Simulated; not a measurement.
# InAlBr4, a composed functional: a self-consistent calculation at fixed positions

Program: an electronic-structure code (development build), plane waves with its own PAW datasets. The cell is a known structure type with other elements put in, then strained and with its atoms displaced. It was generated, and needn't be a real material.

## Input

Lengths are in Å, energies in eV and positions fractional. Keys for the starting density, mixing and convergence are left out.

```yaml
crystal:
  lattice:
    - [4.435551, 0.004798, -0.00141]
    - [0.004798, 4.444605, -0.014558]
    - [-0.002483, -0.025629, 7.924875]
  atoms:
    - { symbol: In, position: [0.006324, 0.023828, 0.989129] }
    - { symbol: Al, position: [0.484396, 0.481216, 0.503883] }
    - { symbol: Br, position: [0.465489, 0.015814, 0.496308] }
    - { symbol: Br, position: [0.963123, 0.512365, 0.487801] }
    - { symbol: Br, position: [0.498124, 0.475055, 0.206844] }
    - { symbol: Br, position: [0.465742, 0.487663, 0.778466] }
kpoints:
  mp_grid: { grid: [3, 3, 1], shift: [0, 0, 0] }
magnetization:
  spin_polarized: false
scf:
  occupations: { method: fermi_dirac }
hamiltonian:
  pseudopotentials: { kind: paw }
  xc: { preset: r2scan0, exx: 0.057 }
basis:
  ecutwfc: 500
```

## Result

The hybrid ran on the mesh above. Its free energy and density were then corrected to a 4×4×3 mesh, by adding the change that an r2SCAN run showed between the two meshes.

- Free energy: -17325.3989 eV per cell, -2887.5665 eV per atom (its zero depends on the PAW datasets)
- Valence electrons: 44
- k-points at the start of the run: 5
- Spin: not polarised

Electrons near each atom are the smooth valence density's integral over a sphere (radii in Å: In 1.40, Al 1.40, Br 1.40). The spheres may overlap, only waves up to 11 Å⁻¹ are summed, and the values aren't ionic charges.

| Atom | Electrons |
|---|---|
| In 1 | 11.17 |
| Al 2 | 3.48 |
| Br 3 | 6.52 |
| Br 4 | 6.50 |
| Br 5 | 6.21 |
| Br 6 | 6.29 |

Long-wave Fourier components of the smooth valence density, as its integral over the cell times exp(-iG·r), in electrons:

| h k l | d, Å | Re | Im |
|---|---|---|---|
| 0 0 1 | 7.925 | -0.23 | 0.35 |
| 0 1 0 | 4.444 | -1.05 | -2.82 |
| 1 0 0 | 4.436 | -0.92 | -1.47 |
| 0 0 2 | 3.962 | 10.8 | 1.28 |
| 0 1 -1 | 3.887 | 8.20 | -1.98 |
| 1 0 -1 | 3.872 | 7.20 | -0.90 |
| 1 0 1 | 3.869 | 9.02 | -0.13 |
| 0 1 1 | 3.866 | 7.76 | -0.61 |
| 1 1 0 | 3.143 | 7.98 | -0.75 |
| 1 -1 0 | 3.136 | 8.45 | -1.19 |
| 0 1 -2 | 2.967 | 12.1 | -1.90 |
| 1 0 -2 | 2.956 | 11.9 | -1.51 |
| 1 0 2 | 2.954 | 12.1 | 2.21 |
| 0 1 2 | 2.948 | 12.0 | 0.55 |

This state isn't known to be the ground state.
